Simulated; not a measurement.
# H2K2F8, a composed functional: a self-consistent calculation at fixed positions

Program: an electronic-structure code (development build), plane waves with its own PAW datasets. The cell is a known structure type with other elements put in, at an estimated volume, with no exact symmetry. It was generated, and needn't be a real material.

## Input

Lengths are in Å, energies in eV and positions fractional. Keys for the starting density, mixing and convergence are left out.

```yaml
crystal:
  lattice:
    - [-0.14633322, 5.63007643, -0.07204194]
    - [5.71268368, -0.14633322, 0.02188844]
    - [2.76334691, 2.80712983, -5.19417652]
  atoms:
    - { symbol: H, position: [0.51547, 0.045998, 0.952443] }
    - { symbol: H, position: [0.993505, 0.546385, 0.004897] }
    - { symbol: K, position: [0.694079, 0.707245, 0.516196] }
    - { symbol: K, position: [0.244747, 0.249653, 0.491104] }
    - { symbol: F, position: [0.51319, 0.015565, 0.251021] }
    - { symbol: F, position: [0.052309, 0.209919, 0.242115] }
    - { symbol: F, position: [0.218232, 0.731257, 0.252979] }
    - { symbol: F, position: [0.705353, 0.539276, 0.291229] }
    - { symbol: F, position: [0.965106, 0.746559, 0.753854] }
    - { symbol: F, position: [0.447904, 0.95063, 0.799491] }
    - { symbol: F, position: [0.233108, 0.405293, 0.823507] }
    - { symbol: F, position: [0.805659, 0.269597, 0.771146] }
kpoints:
  mp_grid: { grid: [4, 4, 4], shift: [0.0, 0.0, 0.5] }
magnetization:
  spin_polarized: false
scf:
  occupations: { method: cold, width: 0.0815 }
  lower_state_search: "off"
hamiltonian:
  pseudopotentials: { kind: paw }
  xc:
    exchange: { pbe: { weight: 1.0, kappa: 0.988, mu: 0.2239 } }
    correlation: { pbe: { weight: 1.0, beta: 0.0636 } }
basis:
  ecutwfc: 420
```

## Result

- Free energy: -9578.2228 eV per cell, -798.1852 eV per atom (its zero depends on the PAW datasets)
- Energy extrapolated to zero smearing: -9578.2212 eV per cell
- Valence electrons: 76
- k-points at the start of the run: 32
- Spin: not polarised

Electrons near each atom are the smooth valence density's integral over a sphere (radii in Å: H 0.66, K 1.40, F 0.96). The spheres may overlap, only waves up to 11 Å⁻¹ are summed, and the values aren't ionic charges.

| Atom | Electrons |
|---|---|
| H 1 | 0.35 |
| H 2 | 0.29 |
| K 3 | 8.07 |
| K 4 | 7.95 |
| F 5 | 6.45 |
| F 6 | 6.44 |
| F 7 | 6.42 |
| F 8 | 6.56 |
| F 9 | 6.48 |
| F 10 | 6.50 |
| F 11 | 6.45 |
| F 12 | 6.49 |

Long-wave Fourier components of the smooth valence density, as its integral over the cell times exp(-iG·r), in electrons:

| h k l | d, Å | Re | Im |
|---|---|---|---|
| 0 0 1 | 5.168 | -8.49 | -0.28 |
| 0 1 0 | 5.010 | -0.96 | -0.72 |
| 1 0 1 | 4.992 | -0.77 | -0.06 |
| 0 1 1 | 4.982 | 4.16 | -3.22 |
| 1 0 0 | 4.888 | 0.06 | -2.86 |
| 1 -1 0 | 4.113 | -2.04 | 0.26 |
| 1 1 1 | 3.906 | -4.83 | 2.02 |
| 1 -1 1 | 3.255 | -14.0 | 1.02 |
| 1 -1 -1 | 3.182 | -12.4 | 4.74 |
| 1 1 2 | 3.136 | -7.02 | -2.01 |
| 1 1 0 | 3.097 | -15.1 | -7.53 |
| 1 0 2 | 2.971 | -1.37 | -2.62 |
| 0 1 -1 | 2.958 | 1.06 | -1.02 |
| 0 1 2 | 2.941 | -0.67 | -3.60 |

This state isn't known to be the ground state.
